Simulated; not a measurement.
# Lu3Ge3Rh3, r2SCAN: a self-consistent calculation at fixed positions

Program: an electronic-structure code (development build), plane waves with its own PAW datasets. The cell is a known structure type with other elements put in, then strained and with its atoms displaced. It was generated, and needn't be a real material.

## Input

Lengths are in Å, energies in eV and positions fractional. Keys for the starting density, mixing and convergence are left out.

```yaml
crystal:
  lattice:
    - [3.727741, 6.475324, 0.171063]
    - [-3.596463, 6.39953, 0.106785]
    - [0.031281, 0.078066, 3.5044]
  atoms:
    - { symbol: Lu, position: [0.39648, 0.593379, 0.97067] }
    - { symbol: Lu, position: [0.590114, 0.02287, 0.951718] }
    - { symbol: Lu, position: [0.98689, 0.391753, 0.996761] }
    - { symbol: Ge, position: [0.725254, 0.277254, 0.522317] }
    - { symbol: Ge, position: [0.233839, 0.033977, 0.490871] }
    - { symbol: Ge, position: [0.014571, 0.741265, 0.539957] }
    - { symbol: Rh, position: [0.357918, 0.312222, 0.490637] }
    - { symbol: Rh, position: [0.654924, 0.646134, 0.53497] }
    - { symbol: Rh, position: [0.999313, 0.987504, 0.981689] }
kpoints:
  mp_grid: { grid: [3, 3, 5], shift: [0.5, 0.0, 0.0] }
magnetization:
  spin_polarized: false
scf:
  occupations: { method: fermi_dirac }
  lower_state_search: "off"
hamiltonian:
  pseudopotentials: { kind: paw }
  xc: r2scan
basis:
  ecutwfc: 500
```

## Result

- Free energy: -76393.0240 eV per cell, -8488.1138 eV per atom (its zero depends on the PAW datasets)
- Energy extrapolated to zero smearing: -76392.9584 eV per cell
- Valence electrons: 168
- k-points at the start of the run: 23
- Spin: not polarised

Electrons near each atom are the smooth valence density's integral over a sphere (radii in Å: Lu 1.40, Ge 1.40, Rh 1.40). The spheres may overlap, only waves up to 11 Å⁻¹ are summed, and the values aren't ionic charges.

| Atom | Electrons |
|---|---|
| Lu 1 | 23.07 |
| Lu 2 | 23.05 |
| Lu 3 | 22.95 |
| Ge 4 | 13.20 |
| Ge 5 | 13.06 |
| Ge 6 | 13.09 |
| Rh 7 | 16.55 |
| Rh 8 | 16.43 |
| Rh 9 | 16.52 |

Long-wave Fourier components of the smooth valence density, as the integral over the cell of the density times exp(-iG·r), in electrons:

| h k l | d, Å | Re | Im |
|---|---|---|---|
| 1 1 0 | 6.432 | 3.88 | 0.57 |
| 1 0 0 | 6.419 | -5.51 | -0.13 |
| 0 1 0 | 6.310 | -4.36 | -8.22 |
| 2 1 0 | 3.733 | 4.33 | -21.5 |
| 1 2 0 | 3.668 | -6.44 | 29.4 |
| 1 -1 0 | 3.661 | 1.44 | 7.08 |
| 0 0 1 | 3.502 | 11.8 | 16.3 |
| 2 2 0 | 3.216 | 7.25 | 4.18 |
| 2 0 0 | 3.209 | 25.2 | -2.33 |
| 0 2 0 | 3.155 | 17.4 | -7.14 |
| 1 1 1 | 3.133 | -1.00 | 3.14 |
| 1 0 1 | 3.122 | -0.42 | -3.43 |
| 0 1 1 | 3.070 | -1.74 | 2.15 |
| 0 1 -1 | 3.053 | 7.42 | -0.50 |

This state isn't known to be the ground state.
